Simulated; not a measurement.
# Li4Mn2Si2O8, PBE +U: a self-consistent calculation at fixed positions

Program: an electronic-structure code (development build), plane waves with its own PAW datasets. The cell is strained, with displaced atoms. It was generated, and needn't be a real material.

## Input

Lengths are in Å, energies in eV and positions fractional. Keys for the starting density, mixing and convergence are left out.

```yaml
crystal:
  lattice:
    - [6.390165, 0.009353, -0.016412]
    - [0.007952, 5.433535, 0.060529]
    - [-0.012916, 0.056028, 5.027338]
  atoms:
    - { symbol: Li, position: [0.732952, 0.808953, 0.974489], spin: 0.0 }
    - { symbol: Li, position: [0.727852, 0.18066, 0.468265], spin: 0.0 }
    - { symbol: Li, position: [0.292707, 0.800961, 0.964152], spin: 0.0 }
    - { symbol: Li, position: [0.249707, 0.188335, 0.484141], spin: 0.0 }
    - { symbol: Mn, position: [0.474462, 0.347477, 0.017926], spin: 4.5 }
    - { symbol: Mn, position: [0.039733, 0.653911, 0.509708], spin: 4.5 }
    - { symbol: Si, position: [0.00948, 0.301667, 0.018588], spin: 0.0 }
    - { symbol: Si, position: [0.457259, 0.687311, 0.463193], spin: 0.0 }
    - { symbol: O, position: [0.481184, 0.65725, 0.179415], spin: 0.0 }
    - { symbol: O, position: [0.993336, 0.376739, 0.695754], spin: 0.0 }
    - { symbol: O, position: [0.487225, 0.352384, 0.56524], spin: 0.0 }
    - { symbol: O, position: [0.979594, 0.613073, 0.028695], spin: 0.0 }
    - { symbol: O, position: [0.77064, 0.156725, 0.121313], spin: 0.0 }
    - { symbol: O, position: [0.670606, 0.829767, 0.592307], spin: 0.0 }
    - { symbol: O, position: [0.212291, 0.176229, 0.113729], spin: 0.0 }
    - { symbol: O, position: [0.282914, 0.765322, 0.635914], spin: 0.0 }
kpoints:
  mp_grid: { grid: [3, 4, 4], shift: [0.0, 0.0, 0.5] }
magnetization:
  spin_polarized: true
scf:
  occupations: { method: methfessel_paxton, width: 0.0429 }
  lower_state_search: "off"
hamiltonian:
  pseudopotentials: { kind: paw }
  xc: pbe
  hubbard:
    projectors: all-electron-ortho-atomic
    sites: [{ species: Mn, l: d, u_eff: 2.24 }]
total_charge: 1
basis:
  ecutwfc: 420
```

## Result

- Free energy: -14441.7320 eV per cell, -902.6082 eV per atom (its zero depends on the PAW datasets)
- Energy extrapolated to zero smearing: -14441.7315 eV per cell
- Valence electrons: 97
- k-points at the start of the run: 24
- Spin: collinear
- Total spin moment of the cell: about 9.0 μB

Electrons near each atom are the smooth valence density's integral over a sphere (radii in Å: Li 1.40, Mn 1.40, Si 1.40, O 0.95). The spheres may overlap, only waves up to 11 Å⁻¹ are summed, and the values aren't ionic charges. The spin moments are the program's own, from other spheres that don't overlap.

| Atom | Electrons | Spin moment, μB |
|---|---|---|
| Li 1 | 3.43 | 0.00 |
| Li 2 | 3.87 | 0.00 |
| Li 3 | 4.33 | 0.00 |
| Li 4 | 3.63 | 0.00 |
| Mn 5 | 14.32 | 3.77 |
| Mn 6 | 14.77 | 3.36 |
| Si 7 | 6.68 | 0.01 |
| Si 8 | 7.95 | 0.01 |
| O 9 | 6.05 | 0.04 |
| O 10 | 5.83 | -0.06 |
| O 11 | 5.67 | -0.03 |
| O 12 | 5.70 | -0.04 |
| O 13 | 5.69 | -0.01 |
| O 14 | 5.70 | -0.05 |
| O 15 | 5.91 | 0.03 |
| O 16 | 6.05 | 0.02 |

Long-wave Fourier components of the smooth valence density, as its integral over the cell times exp(-iG·r), in electrons:

| h k l | d, Å | Re | Im |
|---|---|---|---|
| 1 0 0 | 6.390 | -3.43 | -6.71 |
| 0 1 0 | 5.433 | -18.9 | 0.83 |
| 0 0 1 | 5.026 | 0.75 | -0.07 |
| 1 1 0 | 4.145 | -0.33 | 15.6 |
| 1 -1 0 | 4.133 | -3.95 | -4.38 |
| 1 0 -1 | 3.961 | -11.1 | -3.51 |
| 1 0 1 | 3.941 | -8.54 | 6.65 |
| 0 1 1 | 3.731 | -5.38 | -19.9 |
| 0 1 -1 | 3.649 | 5.68 | -14.5 |
| 1 -1 -1 | 3.225 | 12.4 | 6.08 |
| 1 1 1 | 3.220 | 4.47 | -7.72 |
| 2 0 0 | 3.195 | 16.7 | -0.86 |
| 1 1 -1 | 3.177 | 4.91 | 2.00 |
| 1 -1 1 | 3.161 | 13.1 | -8.78 |

This state isn't known to be the ground state.
